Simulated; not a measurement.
# Sn2Ba2Zn2, PBE: a self-consistent calculation at fixed positions

Program: an electronic-structure code (development build), plane waves with its own PAW datasets. The cell is strained, with displaced atoms. It was generated, and needn't be a real material.

## Input

Lengths are in Å, energies in eV and positions fractional. Keys for the starting density, mixing and convergence are left out.

```yaml
crystal:
  lattice:
    - [2.424807, 4.072491, -0.009384]
    - [-2.44585, 4.08464, -0.019336]
    - [0.020848, -0.034734, 10.087157]
  atoms:
    - { symbol: Sn, position: [0.27313, 0.3777, 0.233192] }
    - { symbol: Sn, position: [0.756083, 0.602056, 0.716891] }
    - { symbol: Ba, position: [0.977669, 0.070417, 0.024646] }
    - { symbol: Ba, position: [0.978359, 0.011537, 0.470282] }
    - { symbol: Zn, position: [0.316292, 0.311796, 0.766718] }
    - { symbol: Zn, position: [0.677862, 0.62897, 0.242992] }
kpoints:
  mp_grid: { grid: [4, 4, 2], shift: [0.0, 0.5, 0.5] }
magnetization:
  spin_polarized: false
scf:
  occupations: { method: fermi_dirac }
  lower_state_search: "off"
hamiltonian:
  pseudopotentials: { kind: paw }
  xc: pbe
basis:
  ecutwfc: 420
```

## Result

- Free energy: -30587.5476 eV per cell, -5097.9246 eV per atom (its zero depends on the PAW datasets)
- Energy extrapolated to zero smearing: -30587.5048 eV per cell
- Valence electrons: 72
- k-points at the start of the run: 16
- Spin: not polarised

Electrons near each atom are the smooth valence density's integral over a sphere (radii in Å: Sn 1.40, Ba 1.40, Zn 1.40). The spheres may overlap, only waves up to 11 Å⁻¹ are summed, and the values aren't ionic charges.

| Atom | Electrons |
|---|---|
| Sn 1 | 12.41 |
| Sn 2 | 12.29 |
| Ba 3 | 7.37 |
| Ba 4 | 7.35 |
| Zn 5 | 11.17 |
| Zn 6 | 11.26 |

Long-wave Fourier components of the smooth valence density, as the integral over the cell of the density times exp(-iG·r), in electrons:

| h k l | d, Å | Re | Im |
|---|---|---|---|
| 0 0 1 | 10.087 | 0.43 | -3.26 |
| 0 0 2 | 5.043 | -29.8 | -5.31 |
| 0 1 0 | 4.191 | -15.9 | -5.74 |
| 1 0 0 | 4.173 | 1.42 | 1.41 |
| 1 1 0 | 4.079 | -12.2 | -2.96 |
| 0 1 -1 | 3.880 | -2.76 | -5.07 |
| 0 1 1 | 3.861 | 2.38 | -3.61 |
| 1 0 -1 | 3.856 | 1.24 | -4.09 |
| 1 0 1 | 3.856 | -2.83 | -3.13 |
| 1 1 -1 | 3.790 | 0.06 | 6.17 |
| 1 1 1 | 3.772 | -0.77 | -4.08 |
| 0 0 3 | 3.362 | -1.36 | -2.43 |
| 0 1 -2 | 3.235 | 25.9 | -3.36 |
| 1 0 -2 | 3.215 | 11.4 | 1.52 |

This state isn't known to be the ground state.
